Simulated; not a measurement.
# NaBiCs2Br6, Hartree-Fock: a self-consistent calculation at fixed positions

Program: an electronic-structure code (development build), plane waves with its own PAW datasets. The cell is a known structure type with other elements put in, at an estimated volume. It was generated, and needn't be a real material.

## Input

Lengths are in Å, energies in eV and positions fractional. Keys for the starting density, mixing and convergence are left out.

```yaml
crystal:
  lattice:
    - [0.0, 5.643737, 5.643737]
    - [5.643737, 0.0, 5.643737]
    - [5.643737, 5.643737, 0.0]
  atoms:
    - { symbol: Na, position: [0.0, 0.0, 0.0] }
    - { symbol: Bi, position: [0.5, 0.5, 0.5] }
    - { symbol: Cs, position: [0.25, 0.25, 0.25] }
    - { symbol: Cs, position: [0.75, 0.75, 0.75] }
    - { symbol: Br, position: [0.7477, 0.2523, 0.2523] }
    - { symbol: Br, position: [0.2523, 0.7477, 0.2523] }
    - { symbol: Br, position: [0.2523, 0.7477, 0.7477] }
    - { symbol: Br, position: [0.7477, 0.2523, 0.7477] }
    - { symbol: Br, position: [0.2523, 0.2523, 0.7477] }
    - { symbol: Br, position: [0.7477, 0.7477, 0.2523] }
kpoints:
  mp_grid: { grid: [2, 2, 2], shift: [0, 0, 0] }
magnetization:
  spin_polarized: false
scf:
  occupations: { method: fermi_dirac }
hamiltonian:
  pseudopotentials: { kind: paw }
  xc: hf
total_charge: 1
basis:
  ecutwfc: 420
```

## Result

The hybrid ran on the mesh above. Its free energy and density were then corrected to a 3×3×3 mesh, by adding the change that a PBE run showed between the two meshes.

- Free energy: -41429.0239 eV per cell, -4142.9024 eV per atom (its zero depends on the PAW datasets)
- Valence electrons: 83
- k-points at the start of the run: 3
- Spin: not polarised

Electrons near each atom are the smooth valence density's integral over a sphere (radii in Å: Na 1.40, Bi 1.40, Cs 1.40, Br 1.40). The spheres may overlap, only waves up to 11 Å⁻¹ are summed, and the values aren't ionic charges.

| Atom | Electrons |
|---|---|
| Na 1 | 8.25 |
| Bi 2 | 12.34 |
| Cs 3 | 6.64 |
| Cs 4 | 6.64 |
| Br 5 | 6.09 |
| Br 6 | 6.09 |
| Br 7 | 6.09 |
| Br 8 | 6.09 |
| Br 9 | 6.09 |
| Br 10 | 6.09 |

Long-wave Fourier components of the smooth valence density, as its integral over the cell times exp(-iG·r), in electrons:

| h k l | d, Å | Re | Im |
|---|---|---|---|
| 0 0 1 | 6.517 | -4.82 | 0.00 |
| 0 1 0 | 6.517 | -4.82 | 0.00 |
| 1 0 0 | 6.517 | -4.82 | 0.00 |
| 1 1 1 | 6.517 | -4.82 | 0.00 |
| 0 1 1 | 5.644 | 18.1 | 0.00 |
| 1 0 1 | 5.644 | 18.1 | 0.00 |
| 1 1 0 | 5.644 | 18.1 | 0.00 |
| 0 1 -1 | 3.991 | 17.6 | 0.00 |
| 1 0 -1 | 3.991 | 17.6 | 0.00 |
| 1 1 2 | 3.991 | 17.6 | 0.00 |
| 1 2 1 | 3.991 | 17.6 | 0.00 |
| 1 -1 0 | 3.991 | 17.6 | 0.00 |
| 2 1 1 | 3.991 | 17.6 | 0.00 |
| 0 1 2 | 3.403 | -1.64 | 0.00 |

This state isn't known to be the ground state.
